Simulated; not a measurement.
# Au4La4Sb4, r2SCAN: a self-consistent calculation at fixed positions

Program: an electronic-structure code (development build), plane waves with its own PAW datasets. The cell is a slab in vacuum. It was generated, and needn't be a real material.

## Input

Lengths are in Å, energies in eV and positions fractional. Keys for the starting density, mixing and convergence are left out.

```yaml
crystal:
  lattice:
    - [7.792923, 0.0, 0.0]
    - [-0.020087, 4.634271, 0.0]
    - [0.0, 0.0, 23.70358337]
  atoms:
    - { symbol: Au, position: [0.241413, 0.575438, 0.41717379] }
    - { symbol: Au, position: [0.247173, 0.081878, 0.58490588] }
    - { symbol: Au, position: [0.743389, 0.076789, 0.47200395] }
    - { symbol: Au, position: [0.758245, 0.599609, 0.6409459] }
    - { symbol: La, position: [0.991758, 0.086862, 0.35859557] }
    - { symbol: La, position: [0.99768, 0.580281, 0.52728531] }
    - { symbol: La, position: [0.500869, 0.075301, 0.35940947] }
    - { symbol: La, position: [0.503141, 0.579404, 0.52970172] }
    - { symbol: Sb, position: [0.756721, 0.57959, 0.415162] }
    - { symbol: Sb, position: [0.749501, 0.080054, 0.5869383] }
    - { symbol: Sb, position: [0.247526, 0.08174, 0.47191144] }
    - { symbol: Sb, position: [0.253616, 0.567533, 0.64140443] }
kpoints:
  mp_grid: { grid: [3, 4, 1], shift: [0.0, 0.5, 0.0] }
magnetization:
  spin_polarized: false
scf:
  occupations: { method: fermi_dirac, width: 0.0264 }
  lower_state_search: "off"
hamiltonian:
  pseudopotentials: { kind: paw }
  xc: r2scan
efield:
  axis: 3
  dipole_correction: true
  amplitude: -0.219
basis:
  ecutwfc: 500
```

## Result

- Free energy: -103714.9978 eV per cell, -8642.9165 eV per atom (its zero depends on the PAW datasets)
- Energy extrapolated to zero smearing: -103714.9875 eV per cell
- Valence electrons: 180
- k-points at the start of the run: 6
- Spin: not polarised

Electrons near each atom are the smooth valence density's integral over a sphere (radii in Å: Au 1.40, La 1.40, Sb 1.40). The spheres may overlap, only waves up to 11 Å⁻¹ are summed, and the values aren't ionic charges.

| Atom | Electrons |
|---|---|
| Au 1 | 17.98 |
| Au 2 | 17.99 |
| Au 3 | 18.04 |
| Au 4 | 17.83 |
| La 5 | 8.16 |
| La 6 | 8.21 |
| La 7 | 8.15 |
| La 8 | 8.20 |
| Sb 9 | 13.32 |
| Sb 10 | 13.29 |
| Sb 11 | 13.37 |
| Sb 12 | 13.12 |

Long-wave Fourier components of the smooth valence density, as its integral over the cell times exp(-iG·r), in electrons:

| h k l | d, Å | Re | Im |
|---|---|---|---|
| 0 0 1 | 23.704 | -147 | 7.89 |
| 0 0 2 | 11.852 | 71.0 | -8.40 |
| 0 0 3 | 7.901 | 2.94 | -0.83 |
| 1 0 0 | 7.793 | 1.87 | 0.57 |
| 1 0 1 | 7.403 | -3.29 | -0.17 |
| 1 0 -1 | 7.403 | 0.50 | 0.28 |
| 1 0 2 | 6.511 | 2.27 | -0.63 |
| 1 0 -2 | 6.511 | -1.69 | -1.68 |
| 0 0 4 | 5.926 | -39.0 | 14.8 |
| 1 0 3 | 5.548 | 0.95 | 0.08 |
| 1 0 -3 | 5.548 | 0.64 | 1.80 |
| 0 0 5 | 4.741 | 34.3 | -24.5 |
| 1 0 4 | 4.717 | -4.54 | 2.90 |
| 1 0 -4 | 4.717 | 1.95 | 0.82 |

This state isn't known to be the ground state.
